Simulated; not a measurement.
# S2Ba2C2, a composed functional: a self-consistent calculation at fixed positions

Program: an electronic-structure code (development build), plane waves with its own PAW datasets. The cell is a known structure type with other elements put in, at an estimated volume. It was generated, and needn't be a real material.

## Input

Lengths are in Å, energies in eV and positions fractional. Keys for the starting density, mixing and convergence are left out.

```yaml
crystal:
  lattice:
    - [4.393911, 0.0, 0.0]
    - [-2.196955, 3.805242, 0.0]
    - [0.0, 0.0, 8.78511]
  atoms:
    - { symbol: S, position: [0.3333, 0.6667, 0.25] }
    - { symbol: S, position: [0.6666, 0.3333, 0.75] }
    - { symbol: Ba, position: [0.0, 0.0, 0.0] }
    - { symbol: Ba, position: [0.0, 0.0, 0.5] }
    - { symbol: C, position: [0.3333, 0.6667, 0.75] }
    - { symbol: C, position: [0.6666, 0.3333, 0.25] }
kpoints:
  mp_grid: { grid: [3, 3, 1], shift: [0, 0, 0] }
magnetization:
  spin_polarized: false
scf:
  occupations: { method: fermi_dirac }
hamiltonian:
  pseudopotentials: { kind: paw }
  xc:
    exchange: pbe
    correlation: pbe
    exx: { coeff: 0.223, omega: 0.202 }
basis:
  ecutwfc: 420
```

## Result

The hybrid ran on the mesh above. Its free energy and density were then corrected to a 5×5×2 mesh, by adding the change that a PBE run showed between the two meshes.

- Free energy: -14210.7380 eV per cell, -2368.4563 eV per atom (its zero depends on the PAW datasets)
- Valence electrons: 40
- k-points at the start of the run: 4
- Spin: not polarised

Electrons near each atom are the smooth valence density's integral over a sphere (radii in Å: S 1.32, Ba 1.40, C 1.06). The spheres may overlap, only waves up to 11 Å⁻¹ are summed, and the values aren't ionic charges.

| Atom | Electrons |
|---|---|
| S 1 | 5.15 |
| S 2 | 5.15 |
| Ba 3 | 7.32 |
| Ba 4 | 7.32 |
| C 5 | 3.09 |
| C 6 | 3.09 |

Long-wave Fourier components of the smooth valence density, as its integral over the cell times exp(-iG·r), in electrons:

| h k l | d, Å | Re | Im |
|---|---|---|---|
| 0 0 2 | 4.393 | -2.76 | 0.00 |
| 0 1 0 | 3.805 | 3.14 | 0.00 |
| 1 -1 0 | 3.805 | 3.14 | 0.00 |
| 1 0 0 | 3.805 | 3.14 | 0.00 |
| 0 1 1 | 3.492 | 1.08 | 0.00 |
| 0 1 -1 | 3.492 | -1.08 | 0.00 |
| 1 -1 1 | 3.492 | 1.08 | 0.00 |
| 1 -1 -1 | 3.492 | -1.08 | 0.00 |
| 1 0 1 | 3.492 | -1.08 | 0.00 |
| 1 0 -1 | 3.492 | 1.08 | 0.00 |
| 0 1 2 | 2.876 | 10.8 | 0.00 |
| 0 1 -2 | 2.876 | 10.8 | 0.00 |
| 1 -1 2 | 2.876 | 10.8 | 0.00 |
| 1 -1 -2 | 2.876 | 10.8 | 0.00 |

This state isn't known to be the ground state.
